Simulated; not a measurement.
# Yb4Ge8Ni4, PBE: a self-consistent calculation at fixed positions

Program: an electronic-structure code (development build), plane waves with its own PAW datasets. The cell is disordered. It was generated, and needn't be a real material.

## Input

Lengths are in Å, energies in eV and positions fractional. Keys for the starting density, mixing and convergence are left out.

```yaml
crystal:
  lattice:
    - [6.285796, 0.211729, 0.213453]
    - [0.136482, 7.481757, -1.556042]
    - [0.310883, 0.093697, 6.376612]
  atoms:
    - { symbol: Yb, position: [0.429551, 0.544489, 0.374795] }
    - { symbol: Yb, position: [0.895224, 0.632494, 0.59836] }
    - { symbol: Yb, position: [0.23606, 0.223877, 0.870464] }
    - { symbol: Yb, position: [0.743563, 0.389404, 0.944143] }
    - { symbol: Ge, position: [0.961345, 0.892235, 0.965818] }
    - { symbol: Ge, position: [0.555521, 0.978036, 0.448473] }
    - { symbol: Ge, position: [0.511088, 0.170837, 0.186173] }
    - { symbol: Ge, position: [0.993796, 0.32505, 0.273572] }
    - { symbol: Ge, position: [0.206349, 0.117344, 0.423922] }
    - { symbol: Ge, position: [0.686099, 0.276331, 0.505814] }
    - { symbol: Ge, position: [0.560339, 0.882556, 0.804502] }
    - { symbol: Ge, position: [0.084339, 0.584667, 0.123213] }
    - { symbol: Ni, position: [0.312994, 0.838826, 0.169264] }
    - { symbol: Ni, position: [0.233016, 0.871996, 0.619954] }
    - { symbol: Ni, position: [0.872586, 0.030488, 0.658158] }
    - { symbol: Ni, position: [0.371454, 0.569994, 0.830033] }
kpoints:
  mp_grid: { grid: [3, 3, 3], shift: [0.5, 0.5, 0.0] }
magnetization:
  spin_polarized: false
scf:
  occupations: { method: fermi_dirac }
  lower_state_search: "off"
hamiltonian:
  pseudopotentials: { kind: paw }
  xc: pbe
basis:
  ecutwfc: 420
```

## Result

- Free energy: -112898.6081 eV per cell, -7056.1630 eV per atom (its zero depends on the PAW datasets)
- Energy extrapolated to zero smearing: -112898.3493 eV per cell
- Valence electrons: 280
- k-points at the start of the run: 14
- Spin: not polarised

Electrons near each atom are the smooth valence density's integral over a sphere (radii in Å: Yb 1.40, Ge 1.40, Ni 1.38). The spheres may overlap, only waves up to 11 Å⁻¹ are summed, and the values aren't ionic charges.

| Atom | Electrons |
|---|---|
| Yb 1 | 22.11 |
| Yb 2 | 22.14 |
| Yb 3 | 22.16 |
| Yb 4 | 22.18 |
| Ge 5 | 12.81 |
| Ge 6 | 13.33 |
| Ge 7 | 13.24 |
| Ge 8 | 13.26 |
| Ge 9 | 13.29 |
| Ge 10 | 13.25 |
| Ge 11 | 12.99 |
| Ge 12 | 13.14 |
| Ni 13 | 17.58 |
| Ni 14 | 17.78 |
| Ni 15 | 17.77 |
| Ni 16 | 17.43 |

Long-wave Fourier components of the smooth valence density, as the integral over the cell of the density times exp(-iG·r), in electrons:

| h k l | d, Å | Re | Im |
|---|---|---|---|
| 0 1 0 | 7.493 | 1.68 | -2.00 |
| 1 0 0 | 6.260 | -7.86 | -21.8 |
| 0 0 1 | 6.244 | -9.96 | 18.2 |
| 0 1 -1 | 5.328 | -3.47 | -23.9 |
| 1 1 0 | 4.954 | 19.2 | -10.9 |
| 1 -1 0 | 4.666 | -19.5 | -11.5 |
| 1 0 1 | 4.642 | -13.6 | 4.66 |
| 0 1 1 | 4.398 | -28.5 | 3.30 |
| 1 0 -1 | 4.228 | 23.4 | -24.9 |
| 1 -1 1 | 4.131 | 0.28 | 30.4 |
| 1 1 -1 | 3.987 | 2.84 | 0.13 |
| 1 1 1 | 3.783 | -5.24 | 2.19 |
| 0 2 0 | 3.746 | 13.5 | 2.74 |
| 0 2 -1 | 3.526 | -14.8 | 25.4 |

This state isn't known to be the ground state. Spin polarisation was switched off, and a magnetic state may lie much lower.
